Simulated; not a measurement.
# Ga2Pt2Mn2, r2SCAN: a self-consistent calculation at fixed positions

Program: an electronic-structure code (development build), plane waves with its own PAW datasets. The cell is a crystal's, with a point defect. It was generated, and needn't be a real material.

## Input

Lengths are in Å, energies in eV and positions fractional. Keys for the starting density, mixing and convergence are left out.

```yaml
crystal:
  lattice:
    - [4.261507, -0.101637, 0.113052]
    - [-2.218773, 3.728318, -0.027134]
    - [0.145651, 0.043725, 5.496653]
  atoms:
    - { symbol: Ga, position: [0.337313, 0.670077, 0.752022] }
    - { symbol: Pt, position: [0.650716, 0.330444, 0.2637] }
    - { symbol: Ga, position: [0.31613, 0.657665, 0.246194] }
    - { symbol: Pt, position: [0.66026, 0.336221, 0.747306] }
    - { symbol: Mn, position: [0.99375, 0.001301, 0.00435] }
    - { symbol: Mn, position: [0.986219, 0.989961, 0.508739] }
kpoints:
  mp_grid: { grid: [5, 5, 4], shift: [0.5, 0.0, 0.5] }
magnetization:
  spin_polarized: false
scf:
  occupations: { method: gaussian, width: 0.0201 }
  lower_state_search: "off"
hamiltonian:
  pseudopotentials: { kind: paw }
  xc: r2scan
basis:
  ecutwfc: 500
```

## Result

- Free energy: -40460.9210 eV per cell, -6743.4868 eV per atom (its zero depends on the PAW datasets)
- Energy extrapolated to zero smearing: -40460.9200 eV per cell
- Valence electrons: 92
- k-points at the start of the run: 50
- Spin: not polarised

Electrons near each atom are the smooth valence density's integral over a sphere (radii in Å: Ga 1.40, Pt 1.40, Mn 1.40). The spheres may overlap, only waves up to 11 Å⁻¹ are summed, and the values aren't ionic charges.

| Atom | Electrons |
|---|---|
| Ga 1 | 12.48 |
| Pt 2 | 17.24 |
| Ga 3 | 12.47 |
| Pt 4 | 17.25 |
| Mn 5 | 14.37 |
| Mn 6 | 14.42 |

Long-wave Fourier components of the smooth valence density, as the integral over the cell of the density times exp(-iG·r), in electrons:

| h k l | d, Å | Re | Im |
|---|---|---|---|
| 0 0 1 | 5.490 | -1.14 | 0.42 |
| 1 -1 0 | 3.761 | 1.57 | -5.12 |
| 0 1 0 | 3.674 | 0.12 | -4.25 |
| 1 0 0 | 3.606 | -0.33 | 4.72 |
| 1 -1 1 | 3.159 | -0.03 | 2.09 |
| 1 0 1 | 3.092 | -0.46 | -2.02 |
| 0 1 1 | 3.079 | -0.17 | 1.07 |
| 1 -1 -1 | 3.049 | 0.66 | 1.09 |
| 0 1 -1 | 3.029 | 0.98 | -0.02 |
| 1 0 -1 | 2.942 | 1.51 | -1.41 |
| 0 0 2 | 2.745 | -17.5 | -0.46 |
| 1 -1 2 | 2.259 | 32.5 | -0.29 |
| 1 0 2 | 2.244 | 31.1 | -0.12 |
| 0 1 2 | 2.218 | 32.7 | -1.20 |

This state isn't known to be the ground state. Spin polarisation was switched off, and a magnetic state may lie much lower.
